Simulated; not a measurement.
# Sb2Tm2, PBE: a self-consistent calculation at fixed positions

Program: an electronic-structure code (development build), plane waves with its own PAW datasets. The cell is strained, with displaced atoms. It was generated, and needn't be a real material.

## Input

Lengths are in Å, energies in eV and positions fractional. Keys for the starting density, mixing and convergence are left out.

```yaml
crystal:
  lattice:
    - [-3.051558, 0.029831, 3.050153]
    - [3.015651, -0.050652, 3.014246]
    - [-0.080483, 6.078369, -0.020821]
  atoms:
    - { symbol: Sb, position: [0.01867, 0.993966, 0.975665] }
    - { symbol: Sb, position: [0.509868, 0.478336, 0.509227] }
    - { symbol: Tm, position: [0.991746, 0.994306, 0.491147] }
    - { symbol: Tm, position: [0.492244, 0.506935, 0.993593] }
kpoints:
  mp_grid: { grid: [4, 4, 3], shift: [0.0, 0.5, 0.5] }
magnetization:
  spin_polarized: false
scf:
  occupations: { method: fermi_dirac }
  lower_state_search: "off"
hamiltonian:
  pseudopotentials: { kind: paw }
  xc: pbe
basis:
  ecutwfc: 420
```

## Result

- Free energy: -38795.1627 eV per cell, -9698.7907 eV per atom (its zero depends on the PAW datasets)
- Energy extrapolated to zero smearing: -38794.7946 eV per cell
- Valence electrons: 76
- k-points at the start of the run: 24
- Spin: not polarised

Electrons near each atom are the smooth valence density's integral over a sphere (radii in Å: Sb 1.40, Tm 1.40). The spheres may overlap, only waves up to 11 Å⁻¹ are summed, and the values aren't ionic charges.

| Atom | Electrons |
|---|---|
| Sb 1 | 13.29 |
| Sb 2 | 13.30 |
| Tm 3 | 20.88 |
| Tm 4 | 20.89 |

Long-wave Fourier components of the smooth valence density, as its integral over the cell times exp(-iG·r), in electrons:

| h k l | d, Å | Re | Im |
|---|---|---|---|
| 0 0 1 | 6.077 | -0.12 | 2.43 |
| 1 0 0 | 4.314 | -0.06 | -0.57 |
| 0 1 0 | 4.263 | 0.10 | 0.36 |
| 1 0 1 | 3.541 | -13.9 | -4.24 |
| 0 1 -1 | 3.529 | -14.2 | 2.58 |
| 1 0 -1 | 3.495 | -14.4 | -2.82 |
| 0 1 1 | 3.452 | -14.1 | 1.18 |
| 0 0 2 | 3.038 | 49.1 | 4.70 |
| 1 -1 0 | 3.033 | 49.2 | -1.46 |
| 1 1 0 | 3.032 | 49.5 | 1.41 |
| 1 -1 1 | 2.743 | 0.17 | 2.97 |
| 1 1 -1 | 2.721 | -0.15 | -3.95 |
| 1 1 1 | 2.705 | 0.11 | -0.96 |
| 1 -1 -1 | 2.685 | -0.31 | 0.02 |

This state isn't known to be the ground state.
